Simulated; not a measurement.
# Mg4Ni4Ge4, r2SCAN: a self-consistent calculation at fixed positions

Program: an electronic-structure code (development build), plane waves with its own PAW datasets. The cell is strained, with displaced atoms. It was generated, and needn't be a real material.

## Input

Lengths are in Å, energies in eV and positions fractional. Keys for the starting density, mixing and convergence are left out.

```yaml
crystal:
  lattice:
    - [6.516947, 0.023546, 0.029306]
    - [0.014808, 4.099862, 0.010415]
    - [0.031427, 0.017759, 6.983935]
  atoms:
    - { symbol: Mg, position: [0.004493, 0.248361, 0.692236] }
    - { symbol: Mg, position: [0.495487, 0.753444, 0.195673] }
    - { symbol: Mg, position: [0.498851, 0.250971, 0.812559] }
    - { symbol: Mg, position: [0.004921, 0.749605, 0.311852] }
    - { symbol: Ni, position: [0.349321, 0.240886, 0.451309] }
    - { symbol: Ni, position: [0.150112, 0.762747, 0.938493] }
    - { symbol: Ni, position: [0.842337, 0.249875, 0.054828] }
    - { symbol: Ni, position: [0.654005, 0.764641, 0.552764] }
    - { symbol: Ge, position: [0.208815, 0.253168, 0.122439] }
    - { symbol: Ge, position: [0.281355, 0.744202, 0.615493] }
    - { symbol: Ge, position: [0.714419, 0.250018, 0.383447] }
    - { symbol: Ge, position: [0.785142, 0.75738, 0.888188] }
kpoints:
  mp_grid: { grid: [3, 5, 3], shift: [0.5, 0.5, 0.5] }
magnetization:
  spin_polarized: false
scf:
  occupations: { method: fermi_dirac, width: 0.0252 }
  lower_state_search: "off"
hamiltonian:
  pseudopotentials: { kind: paw }
  xc: r2scan
basis:
  ecutwfc: 500
```

## Result

- Free energy: -48302.5549 eV per cell, -4025.2129 eV per atom (its zero depends on the PAW datasets)
- Energy extrapolated to zero smearing: -48302.5512 eV per cell
- Valence electrons: 168
- k-points at the start of the run: 23
- Spin: not polarised

Electrons near each atom are the smooth valence density's integral over a sphere (radii in Å: Mg 1.40, Ni 1.38, Ge 1.40). The spheres may overlap, only waves up to 11 Å⁻¹ are summed, and the values aren't ionic charges.

| Atom | Electrons |
|---|---|
| Mg 1 | 8.94 |
| Mg 2 | 8.92 |
| Mg 3 | 8.92 |
| Mg 4 | 8.94 |
| Ni 5 | 17.84 |
| Ni 6 | 17.80 |
| Ni 7 | 17.82 |
| Ni 8 | 17.80 |
| Ge 9 | 13.17 |
| Ge 10 | 13.21 |
| Ge 11 | 13.18 |
| Ge 12 | 13.19 |

Long-wave Fourier components of the smooth valence density, as its integral over the cell times exp(-iG·r), in electrons:

| h k l | d, Å | Re | Im |
|---|---|---|---|
| 0 0 1 | 6.984 | -0.82 | 0.30 |
| 1 0 0 | 6.517 | 0.46 | -0.15 |
| 1 0 1 | 4.786 | 31.2 | 1.77 |
| 1 0 -1 | 4.743 | 29.1 | 0.84 |
| 0 1 0 | 4.100 | 3.64 | -0.11 |
| 0 1 1 | 3.543 | -20.1 | 0.49 |
| 0 1 -1 | 3.528 | 19.2 | -0.97 |
| 0 0 2 | 3.492 | 27.3 | 1.06 |
| 1 1 0 | 3.481 | 0.02 | 1.25 |
| 1 -1 0 | 3.459 | -0.99 | -0.17 |
| 2 0 0 | 3.258 | -27.0 | -1.82 |
| 1 1 1 | 3.127 | 14.3 | -0.79 |
| 1 1 -1 | 3.104 | 17.6 | -1.44 |
| 1 -1 1 | 3.100 | -12.1 | -0.06 |

This state isn't known to be the ground state.
